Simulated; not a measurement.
# Cs2GaCl6Br, r2SCAN: a self-consistent calculation at fixed positions

Program: an electronic-structure code (development build), plane waves with its own PAW datasets. The cell is a crystal's, with a point defect. It was generated, and needn't be a real material.

## Input

Lengths are in Å, energies in eV and positions fractional. Keys for the starting density, mixing and convergence are left out.

```yaml
crystal:
  lattice:
    - [-0.033691, 5.471358, 5.625871]
    - [5.614433, -0.087304, 5.679484]
    - [5.23782, 5.148358, 0.289309]
  atoms:
    - { symbol: Cs, position: [0.262864, 0.238749, 0.223244] }
    - { symbol: Cs, position: [0.759356, 0.743738, 0.735408] }
    - { symbol: Ga, position: [0.005321, 0.979251, 0.046487] }
    - { symbol: Cl, position: [0.763963, 0.238189, 0.246358] }
    - { symbol: Cl, position: [0.189645, 0.776819, 0.274703] }
    - { symbol: Cl, position: [0.210769, 0.799839, 0.769957] }
    - { symbol: Cl, position: [0.75129, 0.271844, 0.771752] }
    - { symbol: Cl, position: [0.208242, 0.238367, 0.772078] }
    - { symbol: Cl, position: [0.775853, 0.74824, 0.230341] }
    - { symbol: Br, position: [0.552704, 0.394022, 0.519959] }
kpoints:
  mp_grid: { grid: [3, 3, 3], shift: [0.0, 0.0, 0.5] }
magnetization:
  spin_polarized: false
scf:
  occupations: { method: fermi_dirac, width: 0.0112 }
  lower_state_search: "off"
hamiltonian:
  pseudopotentials: { kind: paw }
  xc: r2scan
basis:
  ecutwfc: 500
```

## Result

- Free energy: -24468.4238 eV per cell, -2446.8424 eV per atom (its zero depends on the PAW datasets)
- Energy extrapolated to zero smearing: -24468.4237 eV per cell
- Valence electrons: 80
- k-points at the start of the run: 14
- Spin: not polarised

Electrons near each atom are the smooth valence density's integral over a sphere (radii in Å: Cs 1.40, Ga 1.40, Cl 1.28, Br 1.40). The spheres may overlap, only waves up to 11 Å⁻¹ are summed, and the values aren't ionic charges.

| Atom | Electrons |
|---|---|
| Cs 1 | 6.68 |
| Cs 2 | 6.68 |
| Ga 3 | 11.82 |
| Cl 4 | 6.19 |
| Cl 5 | 6.25 |
| Cl 6 | 6.19 |
| Cl 7 | 6.11 |
| Cl 8 | 6.18 |
| Cl 9 | 6.17 |
| Br 10 | 5.95 |

Long-wave Fourier components of the smooth valence density, as its integral over the cell times exp(-iG·r), in electrons:

| h k l | d, Å | Re | Im |
|---|---|---|---|
| 0 1 0 | 6.466 | 10.2 | -2.04 |
| 1 0 0 | 6.389 | 13.0 | 2.06 |
| 1 1 1 | 6.324 | 9.87 | -3.51 |
| 0 0 1 | 5.893 | 8.31 | -2.45 |
| 1 1 0 | 5.495 | 15.2 | 1.83 |
| 0 1 1 | 5.423 | 15.0 | -2.45 |
| 1 0 1 | 5.338 | 14.7 | -6.19 |
| 1 2 1 | 3.992 | 12.5 | 2.34 |
| 1 -1 0 | 3.962 | 13.2 | -11.1 |
| 2 1 1 | 3.922 | 14.5 | -4.35 |
| 0 1 -1 | 3.742 | 11.0 | 5.09 |
| 1 0 -1 | 3.740 | 12.7 | 1.27 |
| 1 1 2 | 3.664 | 12.3 | 1.90 |
| 0 2 1 | 3.389 | 3.98 | -2.71 |

This state isn't known to be the ground state.
